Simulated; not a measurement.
# B3N6LiSr4, PBE: a self-consistent calculation at fixed positions

Program: an electronic-structure code (development build), plane waves with its own PAW datasets. The cell is strained, with displaced atoms. It was generated, and needn't be a real material.

## Input

Lengths are in Å, energies in eV and positions fractional. Keys for the starting density, mixing and convergence are left out.

```yaml
crystal:
  lattice:
    - [-3.725754, 3.724361, 3.656859]
    - [3.733089, -3.824917, 3.764749]
    - [3.610384, 3.709547, -3.757415]
  atoms:
    - { symbol: B, position: [0.00363, 0.50355, 0.503521] }
    - { symbol: B, position: [0.494966, 0.995574, 0.495682] }
    - { symbol: B, position: [0.496671, 0.495716, 0.001466] }
    - { symbol: "N", position: [0.001106, 0.317412, 0.316158] }
    - { symbol: "N", position: [0.317234, 0.005287, 0.324568] }
    - { symbol: "N", position: [0.998418, 0.679931, 0.684295] }
    - { symbol: "N", position: [0.681385, 0.001239, 0.685007] }
    - { symbol: "N", position: [0.315198, 0.312982, 0.998926] }
    - { symbol: "N", position: [0.684999, 0.682166, 0.008334] }
    - { symbol: Li, position: [0.002939, 0.004632, 0.998159] }
    - { symbol: Sr, position: [0.501842, 0.501226, 0.505529] }
    - { symbol: Sr, position: [0.502455, 0.000243, 0.000243] }
    - { symbol: Sr, position: [0.994487, 0.995555, 0.493126] }
    - { symbol: Sr, position: [0.998773, 0.500786, 0.99974] }
kpoints:
  mp_grid: { grid: [4, 4, 4], shift: [0.5, 0.5, 0.0] }
magnetization:
  spin_polarized: false
scf:
  occupations: { method: fermi_dirac }
  lower_state_search: "off"
hamiltonian:
  pseudopotentials: { kind: paw }
  xc: pbe
basis:
  ecutwfc: 420
```

## Result

- Free energy: -17168.3704 eV per cell, -1226.3122 eV per atom (its zero depends on the PAW datasets)
- Energy extrapolated to zero smearing: -17168.3704 eV per cell
- Valence electrons: 82
- k-points at the start of the run: 32
- Spin: not polarised

Electrons near each atom are the smooth valence density's integral over a sphere (radii in Å: B 1.15, N 1.02, Li 1.40, Sr 1.40). The spheres may overlap, only waves up to 11 Å⁻¹ are summed, and the values aren't ionic charges.

| Atom | Electrons |
|---|---|
| B 1 | 4.42 |
| B 2 | 4.35 |
| B 3 | 4.36 |
| N 4 | 5.07 |
| N 5 | 5.10 |
| N 6 | 5.11 |
| N 7 | 5.06 |
| N 8 | 5.09 |
| N 9 | 5.07 |
| Li 10 | 2.81 |
| Sr 11 | 8.12 |
| Sr 12 | 8.11 |
| Sr 13 | 8.13 |
| Sr 14 | 8.11 |

Long-wave Fourier components of the smooth valence density, as its integral over the cell times exp(-iG·r), in electrons:

| h k l | d, Å | Re | Im |
|---|---|---|---|
| 0 1 -1 | 5.322 | 1.75 | 0.08 |
| 1 -1 0 | 5.305 | 2.01 | -0.17 |
| 0 1 0 | 5.222 | 1.94 | -0.02 |
| 1 0 -1 | 5.215 | 1.93 | 0.48 |
| 1 0 0 | 5.180 | 2.01 | 0.30 |
| 0 0 1 | 5.142 | 1.86 | -0.15 |
| 1 -1 1 | 3.715 | -5.15 | -0.39 |
| 1 1 -1 | 3.710 | -5.17 | -0.13 |
| 1 -1 -1 | 3.670 | -5.19 | 0.57 |
| 1 -2 1 | 3.088 | -10.7 | 0.22 |
| 0 2 -1 | 3.070 | -10.4 | -0.54 |
| 1 -2 0 | 3.055 | -9.97 | 0.23 |
| 1 1 -2 | 3.034 | -9.85 | -0.31 |
| 2 -1 0 | 3.030 | -10.0 | 0.00 |

This state isn't known to be the ground state.
